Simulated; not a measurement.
# FeO3Ba, B3LYP: a self-consistent calculation at fixed positions

Program: an electronic-structure code (development build), plane waves with its own PAW datasets. The cell matches entry 4124844 of the Crystallography Open Database, at 1.028 times its volume per atom.

## Input

Lengths are in Å, energies in eV and positions fractional. Keys for the starting density, mixing and convergence are left out.

```yaml
crystal:
  lattice:
    - [4.05705864, 0.0, 0.0]
    - [0.0, 4.05705864, 0.0]
    - [0.0, 0.0, 4.05705864]
  atoms:
    - { symbol: Fe, position: [0.5, 0.5, 0.5], spin: 4.0 }
    - { symbol: O, position: [0.5, 0.5, 0.0] }
    - { symbol: O, position: [0.0, 0.5, 0.5] }
    - { symbol: O, position: [0.5, 0.0, 0.5] }
    - { symbol: Ba, position: [0.0, 0.0, 0.0] }
kpoints:
  mp_grid: { grid: [3, 3, 3], shift: [0, 0, 0] }
magnetization:
  spin_polarized: true
scf:
  occupations: { method: fermi_dirac }
hamiltonian:
  pseudopotentials: { kind: paw }
  xc: b3lyp
basis:
  ecutwfc: 420
```

## Result

The hybrid ran on the mesh above. Its free energy and density were then corrected to a 5×5×5 mesh, by adding the change that a BLYP run showed between the two meshes.

- Free energy: -12162.1615 eV per cell, -2432.4323 eV per atom (its zero depends on the PAW datasets)
- Valence electrons: 44
- k-points at the start of the run: 4
- Spin: collinear
- Total spin moment of the cell: about 4.0 μB

Electrons near each atom are the smooth valence density's integral over a sphere (radii in Å: Fe 1.40, O 0.95, Ba 1.40). The spheres may overlap, only waves up to 11 Å⁻¹ are summed, and the values aren't ionic charges. The spin moments are the program's own, from other spheres that don't overlap.

| Atom | Electrons | Spin moment, μB |
|---|---|---|
| Fe 1 | 15.66 | 3.58 |
| O 2 | 5.64 | 0.04 |
| O 3 | 5.64 | 0.04 |
| O 4 | 5.64 | 0.04 |
| Ba 5 | 7.41 | 0.01 |

Long-wave Fourier components of the smooth valence density, as its integral over the cell times exp(-iG·r), in electrons:

| h k l | d, Å | Re | Im |
|---|---|---|---|
| 0 0 1 | 4.057 | -12.6 | 0.00 |
| 0 1 0 | 4.057 | -12.6 | 0.00 |
| 1 0 0 | 4.057 | -12.6 | 0.00 |
| 0 1 1 | 2.869 | 9.56 | 0.00 |
| 0 1 -1 | 2.869 | 9.56 | 0.00 |
| 1 0 1 | 2.869 | 9.56 | 0.00 |
| 1 0 -1 | 2.869 | 9.56 | 0.00 |
| 1 1 0 | 2.869 | 9.56 | 0.00 |
| 1 -1 0 | 2.869 | 9.56 | 0.00 |
| 1 1 1 | 2.342 | 3.42 | 0.00 |
| 1 1 -1 | 2.342 | 3.42 | 0.00 |
| 1 -1 1 | 2.342 | 3.42 | 0.00 |
| 1 -1 -1 | 2.342 | 3.42 | 0.00 |
| 0 0 2 | 2.029 | 18.7 | 0.00 |

This state isn't known to be the ground state. A hybrid can settle in a wrong state on a partly filled d or f shell, so these values are doubtful.
